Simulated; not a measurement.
# NiZr, HSE06: a self-consistent calculation at fixed positions

Program: an electronic-structure code (development build), plane waves with its own PAW datasets. The cell is a known structure type with other elements put in, then strained and with its atoms displaced. It was generated, and needn't be a real material.

## Input

Lengths are in Å, energies in eV and positions fractional. Keys for the starting density, mixing and convergence are left out.

```yaml
crystal:
  lattice:
    - [3.198358, -0.001825, -0.004698]
    - [-0.001825, 3.201804, 0.001621]
    - [-0.004698, 0.001621, 3.203148]
  atoms:
    - { symbol: Ni, position: [0.027316, 0.980237, 0.984093], spin: 2.0 }
    - { symbol: Zr, position: [0.479944, 0.511417, 0.501861] }
kpoints:
  mp_grid: { grid: [6, 6, 6], shift: [0, 0, 0] }
magnetization:
  spin_polarized: true
scf:
  occupations: { method: fermi_dirac }
hamiltonian:
  pseudopotentials: { kind: paw }
  xc: hse06
basis:
  ecutwfc: 420
```

## Result

- Free energy: -10024.3803 eV per cell, -5012.1901 eV per atom (its zero depends on the PAW datasets)
- Energy extrapolated to zero smearing: -10024.3685 eV per cell
- Valence electrons: 30
- k-points at the start of the run: 112
- Spin: collinear
- Total spin moment of the cell: about -1.6 μB

Electrons near each atom are the smooth valence density's integral over a sphere (radii in Å: Ni 1.38, Zr 1.40). The spheres may overlap, only waves up to 11 Å⁻¹ are summed, and the values aren't ionic charges. The spin moments are the program's own, from other spheres that don't overlap.

| Atom | Electrons | Spin moment, μB |
|---|---|---|
| Ni 1 | 17.75 | -1.02 |
| Zr 2 | 10.09 | -0.32 |

Long-wave Fourier components of the smooth valence density, as the integral over the cell of the density times exp(-iG·r), in electrons:

| h k l | d, Å | Re | Im |
|---|---|---|---|
| 0 0 1 | 3.203 | 7.63 | 1.49 |
| 0 1 0 | 3.202 | 7.64 | 2.22 |
| 1 0 0 | 3.198 | 7.57 | -3.23 |
| 1 0 -1 | 2.267 | 15.0 | -2.56 |
| 0 1 1 | 2.266 | 15.1 | 2.23 |
| 1 -1 0 | 2.264 | 14.8 | -2.61 |
| 0 1 -1 | 2.263 | 15.4 | 0.05 |
| 1 1 0 | 2.261 | 15.4 | -0.34 |
| 1 0 1 | 2.260 | 15.3 | -0.38 |
| 1 -1 -1 | 1.851 | 6.33 | -4.30 |
| 1 1 -1 | 1.849 | 6.93 | -1.60 |
| 1 -1 1 | 1.846 | 6.88 | -2.38 |
| 1 1 1 | 1.846 | 7.02 | 0.39 |
| 0 0 2 | 1.602 | 10.0 | 1.62 |

This state isn't known to be the ground state.
